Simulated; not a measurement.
# Lu2O8Cr2, PBE +U: a self-consistent calculation at fixed positions

Program: an electronic-structure code (development build), plane waves with its own PAW datasets. The cell matches entry 7222222 of the Crystallography Open Database, at 0.981 times its volume per atom.

## Input

Lengths are in Å, energies in eV and positions fractional. Keys for the starting density, mixing and convergence are left out.

```yaml
crystal:
  lattice:
    - [-3.48696733, 3.48696733, 3.07530387]
    - [3.48696733, -3.48696733, 3.07530387]
    - [3.48696733, 3.48696733, -3.07530387]
  atoms:
    - { symbol: Lu, position: [0.0, 0.0, 0.0] }
    - { symbol: Lu, position: [0.75, 0.25, 0.5] }
    - { symbol: O, position: [0.511, 0.331, 0.18] }
    - { symbol: O, position: [0.081, 0.401, 0.32] }
    - { symbol: O, position: [0.151, 0.331, 0.82] }
    - { symbol: O, position: [0.081, 0.761, 0.68] }
    - { symbol: O, position: [0.239, 0.919, 0.32] }
    - { symbol: O, position: [0.669, 0.489, 0.82] }
    - { symbol: O, position: [0.599, 0.919, 0.68] }
    - { symbol: O, position: [0.669, 0.849, 0.18] }
    - { symbol: Cr, position: [0.5, 0.5, 0.0] }
    - { symbol: Cr, position: [0.25, 0.75, 0.5] }
kpoints:
  mp_grid: { grid: [4, 4, 4], shift: [0.5, 0.5, 0.5] }
magnetization:
  spin_polarized: true
scf:
  occupations: { method: fermi_dirac }
hamiltonian:
  pseudopotentials: { kind: paw }
  xc: pbe
  hubbard:
    projectors: all-electron-ortho-atomic
    sites: [{ species: Cr, l: d, u_eff: 2.67 }]
basis:
  ecutwfc: 420
```

## Result

- Free energy: -40764.2307 eV per cell, -3397.0192 eV per atom (its zero depends on the PAW datasets)
- Energy extrapolated to zero smearing: -40764.1853 eV per cell
- Valence electrons: 126
- k-points at the start of the run: 11
- Spin: collinear
- Total spin moment of the cell: about 2.0 μB

Electrons near each atom are the smooth valence density's integral over a sphere (radii in Å: Lu 1.40, O 0.95, Cr 1.40). The spheres may overlap, only waves up to 11 Å⁻¹ are summed, and the values aren't ionic charges. The spin moments are the program's own, from other spheres that don't overlap.

| Atom | Electrons | Spin moment, μB |
|---|---|---|
| Lu 1 | 22.92 | 0.01 |
| Lu 2 | 22.92 | 0.01 |
| O 3 | 5.82 | -0.01 |
| O 4 | 5.82 | -0.01 |
| O 5 | 5.82 | -0.01 |
| O 6 | 5.82 | -0.01 |
| O 7 | 5.82 | -0.01 |
| O 8 | 5.82 | -0.01 |
| O 9 | 5.82 | -0.01 |
| O 10 | 5.82 | -0.01 |
| Cr 11 | 17.20 | 0.74 |
| Cr 12 | 17.20 | 0.74 |

Long-wave Fourier components of the smooth valence density, as its integral over the cell times exp(-iG·r), in electrons:

| h k l | d, Å | Re | Im |
|---|---|---|---|
| 0 1 0 | 4.613 | 7.26 | -7.26 |
| 0 1 -1 | 4.613 | 7.26 | 7.26 |
| 1 0 0 | 4.613 | 7.26 | 7.26 |
| 1 0 -1 | 4.613 | 7.26 | -7.26 |
| 1 -1 1 | 3.487 | 64.2 | 0.00 |
| 1 -1 -1 | 3.487 | 64.2 | 0.00 |
| 0 1 1 | 2.782 | 0.65 | 0.65 |
| 0 1 -2 | 2.782 | 0.65 | -0.65 |
| 1 0 1 | 2.782 | 0.65 | -0.65 |
| 1 0 -2 | 2.782 | 0.65 | 0.65 |
| 1 -2 0 | 2.782 | 0.65 | -0.65 |
| 1 -2 1 | 2.782 | 0.65 | 0.65 |
| 2 -1 0 | 2.782 | 0.65 | -0.65 |
| 2 -1 -1 | 2.782 | 0.65 | 0.65 |

This state isn't known to be the ground state.
